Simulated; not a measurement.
# F12Sb2Au, a composed functional: a self-consistent calculation at fixed positions

Program: an electronic-structure code (development build), plane waves with its own PAW datasets. The cell is disordered. It was generated, and needn't be a real material.

## Input

Lengths are in Å, energies in eV and positions fractional. Keys for the starting density, mixing and convergence are left out.

```yaml
crystal:
  lattice:
    - [5.344329, 0.672488, 0.549016]
    - [1.176579, 5.238468, 0.038639]
    - [0.180135, 0.097579, 6.014431]
  atoms:
    - { symbol: F, position: [0.095115, 0.93661, 0.665125] }
    - { symbol: Sb, position: [0.147602, 0.753106, 0.052873] }
    - { symbol: Sb, position: [0.992426, 0.295673, 0.275931] }
    - { symbol: F, position: [0.574337, 0.186619, 0.090775] }
    - { symbol: F, position: [0.25454, 0.595825, 0.538837] }
    - { symbol: F, position: [0.534281, 0.283168, 0.791984] }
    - { symbol: F, position: [0.854574, 0.53131, 0.641466] }
    - { symbol: F, position: [0.513467, 0.727827, 0.758272] }
    - { symbol: F, position: [0.270335, 0.237346, 0.585404] }
    - { symbol: F, position: [0.079422, 0.388779, 0.856488] }
    - { symbol: F, position: [0.634888, 0.508449, 0.032789] }
    - { symbol: F, position: [0.690807, 0.848619, 0.953393] }
    - { symbol: F, position: [0.526578, 0.316123, 0.384886] }
    - { symbol: Au, position: [0.54507, 0.838302, 0.359576] }
    - { symbol: F, position: [0.871045, 0.173111, 0.88774] }
kpoints:
  mp_grid: { grid: [4, 4, 3], shift: [0.5, 0.5, 0.0] }
magnetization:
  spin_polarized: false
scf:
  occupations: { method: fermi_dirac }
  lower_state_search: "off"
hamiltonian:
  pseudopotentials: { kind: paw }
  xc: { exchange: { rpw86: 0.67, rpbe: 0.33 }, correlation: pbe }
basis:
  ecutwfc: 420
```

## Result

- Free energy: -35975.5636 eV per cell, -2398.3709 eV per atom (its zero depends on the PAW datasets)
- Energy extrapolated to zero smearing: -35975.3709 eV per cell
- Valence electrons: 133
- k-points at the start of the run: 24
- Spin: not polarised

Electrons near each atom are the smooth valence density's integral over a sphere (radii in Å: F 0.96, Sb 1.40, Au 1.40). The spheres may overlap, only waves up to 11 Å⁻¹ are summed, and the values aren't ionic charges.

| Atom | Electrons |
|---|---|
| F 1 | 6.53 |
| Sb 2 | 12.63 |
| Sb 3 | 12.67 |
| F 4 | 6.56 |
| F 5 | 6.52 |
| F 6 | 6.49 |
| F 7 | 6.56 |
| F 8 | 6.57 |
| F 9 | 6.57 |
| F 10 | 6.58 |
| F 11 | 6.62 |
| F 12 | 6.56 |
| F 13 | 6.59 |
| Au 14 | 17.51 |
| F 15 | 6.58 |

Long-wave Fourier components of the smooth valence density, as its integral over the cell times exp(-iG·r), in electrons:

| h k l | d, Å | Re | Im |
|---|---|---|---|
| 0 0 1 | 5.964 | 4.18 | 1.58 |
| 0 1 0 | 5.052 | -6.91 | -1.00 |
| 1 0 0 | 5.052 | -9.22 | 2.45 |
| 1 1 0 | 4.388 | -1.47 | -9.69 |
| 1 0 1 | 4.130 | 11.2 | 19.3 |
| 0 1 -1 | 3.886 | 1.02 | 5.41 |
| 0 1 1 | 3.824 | 1.74 | -4.19 |
| 1 1 1 | 3.715 | 8.96 | 12.2 |
| 1 0 -1 | 3.628 | 3.42 | 5.46 |
| 1 1 -1 | 3.378 | 16.5 | 4.17 |
| 1 -1 0 | 3.089 | -8.76 | 10.3 |
| 0 0 2 | 2.982 | 1.64 | 6.52 |
| 1 -1 1 | 2.849 | 1.32 | 5.79 |
| 1 0 2 | 2.729 | -17.1 | -16.5 |

This state isn't known to be the ground state.
